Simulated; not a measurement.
# Cs3RbI4O12, PBE: a self-consistent calculation at fixed positions

Program: an electronic-structure code (development build), plane waves with its own PAW datasets. The cell is a crystal's, with a point defect. It was generated, and needn't be a real material.

## Input

Lengths are in Å, energies in eV and positions fractional. Keys for the starting density, mixing and convergence are left out.

```yaml
crystal:
  lattice:
    - [3.257089, 5.671815, -0.140173]
    - [-6.587341, 3.691337, 5.171883]
    - [3.165769, -1.969996, 5.103127]
  atoms:
    - { symbol: Cs, position: [0.006453, 0.158005, 0.325216] }
    - { symbol: Rb, position: [0.009218, 0.641924, 0.286473] }
    - { symbol: Cs, position: [0.526364, 0.164133, 0.834694] }
    - { symbol: Cs, position: [0.477946, 0.661242, 0.812843] }
    - { symbol: I, position: [0.986365, 0.398223, 0.800799] }
    - { symbol: I, position: [0.002154, 0.899061, 0.824411] }
    - { symbol: I, position: [0.493811, 0.415098, 0.299948] }
    - { symbol: I, position: [0.525711, 0.898065, 0.334961] }
    - { symbol: O, position: [0.041744, 0.187568, 0.798916] }
    - { symbol: O, position: [0.002103, 0.730305, 0.781744] }
    - { symbol: O, position: [0.500813, 0.216592, 0.324222] }
    - { symbol: O, position: [0.475579, 0.703675, 0.327344] }
    - { symbol: O, position: [0.206546, 0.380407, 0.624914] }
    - { symbol: O, position: [0.2235, 0.915216, 0.58618] }
    - { symbol: O, position: [0.718082, 0.424704, 0.094738] }
    - { symbol: O, position: [0.697278, 0.905508, 0.11491] }
    - { symbol: O, position: [0.279195, 0.410623, 0.095887] }
    - { symbol: O, position: [0.303286, 0.92315, 0.141496] }
    - { symbol: O, position: [0.781793, 0.400969, 0.579058] }
    - { symbol: O, position: [0.778525, 0.916807, 0.602382] }
kpoints:
  mp_grid: { grid: [3, 2, 3], shift: [0.5, 0.5, 0.5] }
magnetization:
  spin_polarized: false
scf:
  occupations: { method: fermi_dirac }
  lower_state_search: "off"
hamiltonian:
  pseudopotentials: { kind: paw }
  xc: pbe
total_charge: -1
basis:
  ecutwfc: 420
```

## Result

- Free energy: -57115.4541 eV per cell, -2855.7727 eV per atom (its zero depends on the PAW datasets)
- Energy extrapolated to zero smearing: -57115.3883 eV per cell
- Valence electrons: 177
- k-points at the start of the run: 9
- Spin: not polarised

Electrons near each atom are the smooth valence density's integral over a sphere (radii in Å: Cs 1.40, Rb 1.40, I 1.40, O 0.95). The spheres may overlap, only waves up to 11 Å⁻¹ are summed, and the values aren't ionic charges.

| Atom | Electrons |
|---|---|
| Cs 1 | 6.74 |
| Rb 2 | 7.47 |
| Cs 3 | 6.73 |
| Cs 4 | 6.73 |
| I 5 | 15.60 |
| I 6 | 16.32 |
| I 7 | 15.65 |
| I 8 | 15.98 |
| O 9 | 5.60 |
| O 10 | 6.09 |
| O 11 | 5.70 |
| O 12 | 5.76 |
| O 13 | 5.68 |
| O 14 | 5.52 |
| O 15 | 5.60 |
| O 16 | 5.73 |
| O 17 | 5.69 |
| O 18 | 5.67 |
| O 19 | 5.66 |
| O 20 | 5.63 |

Long-wave Fourier components of the smooth valence density, as its integral over the cell times exp(-iG·r), in electrons:

| h k l | d, Å | Re | Im |
|---|---|---|---|
| 0 1 0 | 9.146 | 0.36 | -0.16 |
| 1 0 0 | 6.536 | -0.69 | -0.12 |
| 0 0 1 | 6.313 | -3.07 | -1.15 |
| 1 -1 0 | 5.374 | 1.31 | 2.72 |
| 0 1 -1 | 5.272 | -5.10 | -3.34 |
| 1 1 0 | 5.263 | -0.38 | -1.07 |
| 0 1 1 | 5.122 | 0.23 | 1.97 |
| 1 0 -1 | 4.631 | 10.9 | -52.8 |
| 0 2 0 | 4.573 | 8.68 | 55.9 |
| 1 0 1 | 4.455 | 12.0 | 51.7 |
| 1 1 -1 | 4.144 | 0.32 | 2.93 |
| 1 -1 -1 | 4.120 | 2.19 | -4.21 |
| 1 -1 1 | 4.064 | 3.34 | -2.77 |
| 1 1 1 | 3.949 | 2.85 | 4.85 |

This state isn't known to be the ground state.
